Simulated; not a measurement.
# S2Ba4Mn4Hg4, BLYP: a self-consistent calculation at fixed positions

Program: an electronic-structure code (development build), plane waves with its own PAW datasets. The cell is a known structure type with other elements put in, at an estimated volume. It was generated, and needn't be a real material.

## Input

Lengths are in Å, energies in eV and positions fractional. Keys for the starting density, mixing and convergence are left out.

```yaml
crystal:
  lattice:
    - [2.39387994, 4.14632214, 0.0]
    - [-2.39387994, 4.14632214, 0.0]
    - [0.0, 0.0, 20.03323167]
  atoms:
    - { symbol: S, position: [0.3333, 0.3334, 0.75] }
    - { symbol: S, position: [0.6666, 0.6667, 0.25] }
    - { symbol: Ba, position: [0.0, 0.0, 0.0] }
    - { symbol: Ba, position: [0.0, 0.0, 0.5] }
    - { symbol: Mn, position: [0.3333, 0.3334, 0.6499] }
    - { symbol: Mn, position: [0.6666, 0.6667, 0.1499] }
    - { symbol: Mn, position: [0.3333, 0.3334, 0.8501] }
    - { symbol: Mn, position: [0.6667, 0.6667, 0.3501] }
    - { symbol: Hg, position: [0.3333, 0.3334, 0.3883] }
    - { symbol: Hg, position: [0.6666, 0.6667, 0.8883] }
    - { symbol: Hg, position: [0.3333, 0.3334, 0.1117] }
    - { symbol: Hg, position: [0.6667, 0.6667, 0.6117] }
    - { symbol: Ba, position: [0.0, 0.0, 0.25] }
    - { symbol: Ba, position: [0.0, 0.0, 0.75] }
kpoints:
  mp_grid: { grid: [4, 4, 1], shift: [0.0, 0.0, 0.5] }
magnetization:
  spin_polarized: false
scf:
  occupations: { method: fermi_dirac }
  lower_state_search: "off"
hamiltonian:
  pseudopotentials: { kind: paw }
  xc: blyp
basis:
  ecutwfc: 420
```

## Result

- Free energy: -96673.2295 eV per cell, -6905.2307 eV per atom (its zero depends on the PAW datasets)
- Energy extrapolated to zero smearing: -96672.8254 eV per cell
- Valence electrons: 192
- k-points at the start of the run: 10
- Spin: not polarised

Electrons near each atom are the smooth valence density's integral over a sphere (radii in Å: S 1.32, Ba 1.40, Mn 1.40, Hg 1.40). The spheres may overlap, only waves up to 11 Å⁻¹ are summed, and the values aren't ionic charges.

| Atom | Electrons |
|---|---|
| S 1 | 6.09 |
| S 2 | 6.09 |
| Ba 3 | 7.33 |
| Ba 4 | 7.33 |
| Mn 5 | 14.61 |
| Mn 6 | 14.61 |
| Mn 7 | 14.61 |
| Mn 8 | 14.61 |
| Hg 9 | 18.62 |
| Hg 10 | 18.62 |
| Hg 11 | 18.62 |
| Hg 12 | 18.62 |
| Ba 13 | 7.52 |
| Ba 14 | 7.52 |

Long-wave Fourier components of the smooth valence density, as its integral over the cell times exp(-iG·r), in electrons:

| h k l | d, Å | Re | Im |
|---|---|---|---|
| 0 0 2 | 10.017 | -16.4 | 0.00 |
| 0 0 4 | 5.008 | -70.6 | 0.00 |
| 1 1 0 | 4.146 | -37.6 | 0.01 |
| 0 1 0 | 4.146 | -37.6 | 0.02 |
| 1 0 0 | 4.146 | -37.6 | -0.01 |
| 1 1 1 | 4.060 | -6.59 | -0.01 |
| 1 1 -1 | 4.060 | 6.61 | -0.01 |
| 0 1 1 | 4.060 | 6.60 | 0.00 |
| 0 1 -1 | 4.060 | -6.60 | 0.00 |
| 1 0 1 | 4.060 | 6.59 | 0.00 |
| 1 0 -1 | 4.060 | -6.61 | -0.01 |
| 1 1 2 | 3.831 | 5.89 | 0.00 |
| 1 1 -2 | 3.831 | 5.89 | 0.00 |
| 0 1 2 | 3.831 | 5.89 | 0.00 |

This state isn't known to be the ground state.
